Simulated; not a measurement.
# Ba4S12, r2SCAN: a self-consistent calculation at fixed positions

Program: an electronic-structure code (development build), plane waves with its own PAW datasets. The cell is strained, with displaced atoms. It was generated, and needn't be a real material.

## Input

Lengths are in Å, energies in eV and positions fractional. Keys for the starting density, mixing and convergence are left out.

```yaml
crystal:
  lattice:
    - [8.434698, 0.060573, -0.110719]
    - [0.070183, 9.930983, -0.079516]
    - [-0.064142, -0.039758, 4.826016]
  atoms:
    - { symbol: Ba, position: [0.015704, 0.987611, 0.998279] }
    - { symbol: Ba, position: [0.493567, 0.497641, 0.996714] }
    - { symbol: Ba, position: [0.014572, 0.511371, 0.059449] }
    - { symbol: Ba, position: [0.494275, 0.018451, 0.997782] }
    - { symbol: S, position: [0.244939, 0.23086, 0.005382] }
    - { symbol: S, position: [0.72765, 0.730493, 0.982415] }
    - { symbol: S, position: [0.754467, 0.263848, 0.961876] }
    - { symbol: S, position: [0.236208, 0.746823, 0.994852] }
    - { symbol: S, position: [0.256282, 0.512587, 0.497374] }
    - { symbol: S, position: [0.752182, 0.51611, 0.480401] }
    - { symbol: S, position: [0.752515, 0.015306, 0.386441] }
    - { symbol: S, position: [0.284196, 0.967741, 0.525613] }
    - { symbol: S, position: [0.135386, 0.296998, 0.371925] }
    - { symbol: S, position: [0.889632, 0.708147, 0.371836] }
    - { symbol: S, position: [0.612384, 0.194302, 0.614772] }
    - { symbol: S, position: [0.373448, 0.814269, 0.598966] }
kpoints:
  mp_grid: { grid: [2, 2, 4], shift: [0.5, 0.5, 0.5] }
magnetization:
  spin_polarized: false
scf:
  occupations: { method: fermi_dirac }
  lower_state_search: "off"
hamiltonian:
  pseudopotentials: { kind: paw }
  xc: r2scan
basis:
  ecutwfc: 500
```

## Result

- Free energy: -34740.3447 eV per cell, -2171.2715 eV per atom (its zero depends on the PAW datasets)
- Energy extrapolated to zero smearing: -34740.3288 eV per cell
- Valence electrons: 112
- k-points at the start of the run: 8
- Spin: not polarised

Electrons near each atom are the smooth valence density's integral over a sphere (radii in Å: Ba 1.40, S 1.32). The spheres may overlap, only waves up to 11 Å⁻¹ are summed, and the values aren't ionic charges.

| Atom | Electrons |
|---|---|
| Ba 1 | 7.36 |
| Ba 2 | 7.36 |
| Ba 3 | 7.52 |
| Ba 4 | 7.50 |
| S 5 | 5.41 |
| S 6 | 5.21 |
| S 7 | 5.31 |
| S 8 | 5.28 |
| S 9 | 5.22 |
| S 10 | 5.21 |
| S 11 | 5.24 |
| S 12 | 6.03 |
| S 13 | 5.31 |
| S 14 | 5.25 |
| S 15 | 5.31 |
| S 16 | 5.91 |

Long-wave Fourier components of the smooth valence density, as its integral over the cell times exp(-iG·r), in electrons:

| h k l | d, Å | Re | Im |
|---|---|---|---|
| 0 1 0 | 9.929 | 0.17 | 1.74 |
| 1 0 0 | 8.432 | -1.42 | -3.02 |
| 1 1 0 | 6.472 | -4.40 | 0.87 |
| 1 -1 0 | 6.383 | -6.72 | -3.51 |
| 0 2 0 | 4.965 | 11.2 | -2.91 |
| 0 0 1 | 4.824 | 13.1 | -4.16 |
| 0 1 -1 | 4.367 | -0.25 | -5.13 |
| 0 1 1 | 4.312 | 0.66 | 2.77 |
| 1 2 0 | 4.304 | 6.61 | 0.07 |
| 1 -2 0 | 4.252 | -9.52 | -1.54 |
| 1 0 -1 | 4.236 | -0.68 | 9.68 |
| 2 0 0 | 4.216 | -8.90 | -0.89 |
| 1 0 1 | 4.141 | 2.75 | -9.76 |
| 1 1 -1 | 3.926 | -0.81 | -8.03 |

This state isn't known to be the ground state.
